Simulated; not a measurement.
# K2Er2Te4, a composed functional +U: a self-consistent calculation at fixed positions

Program: an electronic-structure code (development build), plane waves with its own PAW datasets. The cell is strained, with displaced atoms. It was generated, and needn't be a real material.

## Input

Lengths are in Å, energies in eV and positions fractional. Keys for the starting density, mixing and convergence are left out.

```yaml
crystal:
  lattice:
    - [6.756019, 3.767948, 0.047928]
    - [-2.121554, 3.541999, 0.044401]
    - [2.255242, 1.351907, 8.422301]
  atoms:
    - { symbol: K, position: [0.99391, 0.408241, 0.522295] }
    - { symbol: K, position: [0.48454, 0.946978, 0.499347] }
    - { symbol: Er, position: [0.059125, 0.00931, 0.967526] }
    - { symbol: Er, position: [0.51909, 0.479849, 0.968847] }
    - { symbol: Te, position: [0.244762, 0.472499, 0.809326] }
    - { symbol: Te, position: [0.717535, 0.040802, 0.774848] }
    - { symbol: Te, position: [0.278217, 0.041017, 0.20635] }
    - { symbol: Te, position: [0.738632, 0.622147, 0.221066] }
kpoints:
  mp_grid: { grid: [3, 4, 2], shift: [0.5, 0.0, 0.0] }
magnetization:
  spin_polarized: false
scf:
  occupations: { method: fermi_dirac }
hamiltonian:
  pseudopotentials: { kind: paw }
  xc: { exchange: { pbe: 0.25, rpw86: 0.75 }, correlation: pbesol }
  hubbard:
    projectors: all-electron-ortho-atomic
    sites: [{ species: Er, l: f, u_eff: 3.89 }]
basis:
  ecutwfc: 420
```

## Result

- Free energy: -55526.8871 eV per cell, -6940.8609 eV per atom (its zero depends on the PAW datasets)
- Energy extrapolated to zero smearing: -55526.7863 eV per cell
- Valence electrons: 126
- k-points at the start of the run: 14
- Spin: not polarised

Electrons near each atom are the smooth valence density's integral over a sphere (radii in Å: K 1.40, Er 1.40, Te 1.40). The spheres may overlap, only waves up to 11 Å⁻¹ are summed, and the values aren't ionic charges.

| Atom | Electrons |
|---|---|
| K 1 | 7.88 |
| K 2 | 7.89 |
| Er 3 | 20.20 |
| Er 4 | 20.15 |
| Te 5 | 14.49 |
| Te 6 | 14.33 |
| Te 7 | 14.19 |
| Te 8 | 14.11 |

Eigenvalues of the Hubbard occupation matrices (for one spin):

- Er 3 4f: 0.00 0.95 0.96 0.97 1.00 1.00 1.00
- Er 4 4f: 0.00 0.93 0.94 0.98 1.00 1.00 1.00

Long-wave Fourier components of the smooth valence density, as its integral over the cell times exp(-iG·r), in electrons:

| h k l | d, Å | Re | Im |
|---|---|---|---|
| 0 0 1 | 8.405 | 38.5 | 8.86 |
| 1 0 0 | 7.366 | -7.28 | -5.43 |
| 1 0 1 | 6.628 | -1.42 | -6.51 |
| 1 0 -1 | 4.855 | -2.90 | -9.62 |
| 1 0 2 | 4.248 | 7.77 | -8.77 |
| 0 0 2 | 4.202 | 2.62 | 13.1 |
| 0 1 0 | 4.126 | 3.51 | -4.42 |
| 2 0 1 | 3.828 | 15.6 | -9.98 |
| 0 1 1 | 3.735 | 9.08 | -4.88 |
| 2 0 0 | 3.683 | -3.00 | -16.2 |
| 0 1 -1 | 3.674 | -11.9 | 0.39 |
| 1 -1 0 | 3.656 | 26.2 | -2.11 |
| 1 1 0 | 3.546 | 7.45 | -8.96 |
| 1 -1 1 | 3.528 | 6.57 | -18.4 |

This state isn't known to be the ground state.
